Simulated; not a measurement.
# F6Cs2I, r2SCAN: a self-consistent calculation at fixed positions

Program: an electronic-structure code (development build), plane waves with its own PAW datasets. The cell is a known structure type with other elements put in, at an estimated volume. It was generated, and needn't be a real material.

## Input

Lengths are in Å, energies in eV and positions fractional. Keys for the starting density, mixing and convergence are left out.

```yaml
crystal:
  lattice:
    - [-3.302319, 3.302319, 4.667006]
    - [3.302319, -3.302319, 4.667006]
    - [3.302319, 3.302319, -4.667006]
  atoms:
    - { symbol: F, position: [0.199, 0.199, 0.0] }
    - { symbol: F, position: [0.801, 0.801, 0.0] }
    - { symbol: F, position: [0.197, 0.197, 0.394] }
    - { symbol: F, position: [0.197, 0.803, 0.0] }
    - { symbol: F, position: [0.803, 0.803, 0.606] }
    - { symbol: F, position: [0.803, 0.197, 0.0] }
    - { symbol: Cs, position: [0.75, 0.25, 0.5] }
    - { symbol: Cs, position: [0.25, 0.75, 0.5] }
    - { symbol: I, position: [0.0, 0.0, 0.0] }
kpoints:
  mp_grid: { grid: [4, 4, 4], shift: [0.0, 0.0, 0.0] }
magnetization:
  spin_polarized: false
scf:
  occupations: { method: fermi_dirac }
  lower_state_search: "off"
hamiltonian:
  pseudopotentials: { kind: paw }
  xc: r2scan
basis:
  ecutwfc: 500
```

## Result

- Free energy: -23754.1263 eV per cell, -2639.3474 eV per atom (its zero depends on the PAW datasets)
- Energy extrapolated to zero smearing: -23754.0700 eV per cell
- Valence electrons: 77
- k-points at the start of the run: 13
- Spin: not polarised

Electrons near each atom are the smooth valence density's integral over a sphere (radii in Å: F 0.96, Cs 1.40, I 1.40). The spheres may overlap, only waves up to 11 Å⁻¹ are summed, and the values aren't ionic charges.

| Atom | Electrons |
|---|---|
| F 1 | 6.83 |
| F 2 | 6.83 |
| F 3 | 6.84 |
| F 4 | 6.84 |
| F 5 | 6.84 |
| F 6 | 6.84 |
| Cs 7 | 6.68 |
| Cs 8 | 6.68 |
| I 9 | 16.96 |

Long-wave Fourier components of the smooth valence density, as its integral over the cell times exp(-iG·r), in electrons:

| h k l | d, Å | Re | Im |
|---|---|---|---|
| 0 1 0 | 5.391 | 26.2 | 0.00 |
| 0 1 -1 | 5.391 | 26.2 | 0.00 |
| 1 0 0 | 5.391 | 26.2 | 0.00 |
| 1 0 -1 | 5.391 | 26.2 | 0.00 |
| 0 0 1 | 4.670 | 17.6 | 0.00 |
| 1 -1 0 | 4.670 | 17.6 | 0.00 |
| 1 1 -1 | 4.667 | 17.4 | 0.00 |
| 1 -1 1 | 3.302 | 11.2 | 0.00 |
| 1 -1 -1 | 3.302 | 11.2 | 0.00 |
| 0 2 -1 | 3.301 | 11.0 | 0.00 |
| 1 1 0 | 3.301 | 11.0 | 0.00 |
| 1 1 -2 | 3.301 | 11.0 | 0.00 |
| 2 0 -1 | 3.301 | 11.0 | 0.00 |
| 0 1 1 | 2.816 | 7.24 | 0.00 |

This state isn't known to be the ground state.
